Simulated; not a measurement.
# SnAg3, PBE: a self-consistent calculation at fixed positions

Program: an electronic-structure code (development build), plane waves with its own PAW datasets. The cell is a known structure type with other elements put in, then strained and with its atoms displaced. It was generated, and needn't be a real material.

## Input

Lengths are in Å, energies in eV and positions fractional. Keys for the starting density, mixing and convergence are left out.

```yaml
crystal:
  lattice:
    - [3.012657, 0.000986, -0.000875]
    - [0.001583, 4.834168, -0.006576]
    - [-0.001517, -0.007101, 5.217101]
  atoms:
    - { symbol: Sn, position: [0.007333, 0.986541, 0.961295] }
    - { symbol: Ag, position: [0.531516, 0.995915, 0.520116] }
    - { symbol: Ag, position: [0.004102, 0.508258, 0.645316] }
    - { symbol: Ag, position: [0.529846, 0.517411, 0.164344] }
kpoints:
  mp_grid: { grid: [6, 4, 4], shift: [0.5, 0.0, 0.5] }
magnetization:
  spin_polarized: false
scf:
  occupations: { method: fermi_dirac }
  lower_state_search: "off"
hamiltonian:
  pseudopotentials: { kind: paw }
  xc: pbe
basis:
  ecutwfc: 420
```

## Result

- Free energy: -28795.5619 eV per cell, -7198.8905 eV per atom (its zero depends on the PAW datasets)
- Energy extrapolated to zero smearing: -28795.5426 eV per cell
- Valence electrons: 71
- k-points at the start of the run: 48
- Spin: not polarised

Electrons near each atom are the smooth valence density's integral over a sphere (radii in Å: Sn 1.40, Ag 1.40). The spheres may overlap, only waves up to 11 Å⁻¹ are summed, and the values aren't ionic charges.

| Atom | Electrons |
|---|---|
| Sn 1 | 12.30 |
| Ag 2 | 18.12 |
| Ag 3 | 18.08 |
| Ag 4 | 18.04 |

Long-wave Fourier components of the smooth valence density, as its integral over the cell times exp(-iG·r), in electrons:

| h k l | d, Å | Re | Im |
|---|---|---|---|
| 0 0 1 | 5.217 | -6.89 | 3.70 |
| 0 1 0 | 4.834 | -4.99 | 3.92 |
| 0 1 -1 | 3.551 | -4.05 | -4.16 |
| 0 1 1 | 3.541 | -3.02 | 5.62 |
| 1 0 0 | 3.013 | -4.03 | 4.16 |
| 1 0 -1 | 2.610 | 3.48 | -19.9 |
| 0 0 2 | 2.608 | 8.99 | -20.3 |
| 1 0 1 | 2.608 | 7.12 | 17.4 |
| 1 1 0 | 2.558 | -4.36 | -0.22 |
| 1 -1 0 | 2.556 | -3.88 | 0.40 |
| 0 2 0 | 2.417 | 37.5 | -1.74 |
| 0 1 -2 | 2.298 | 20.9 | -18.5 |
| 1 1 -1 | 2.298 | 30.0 | 12.3 |
| 1 -1 1 | 2.296 | 26.1 | -19.2 |

This state isn't known to be the ground state.
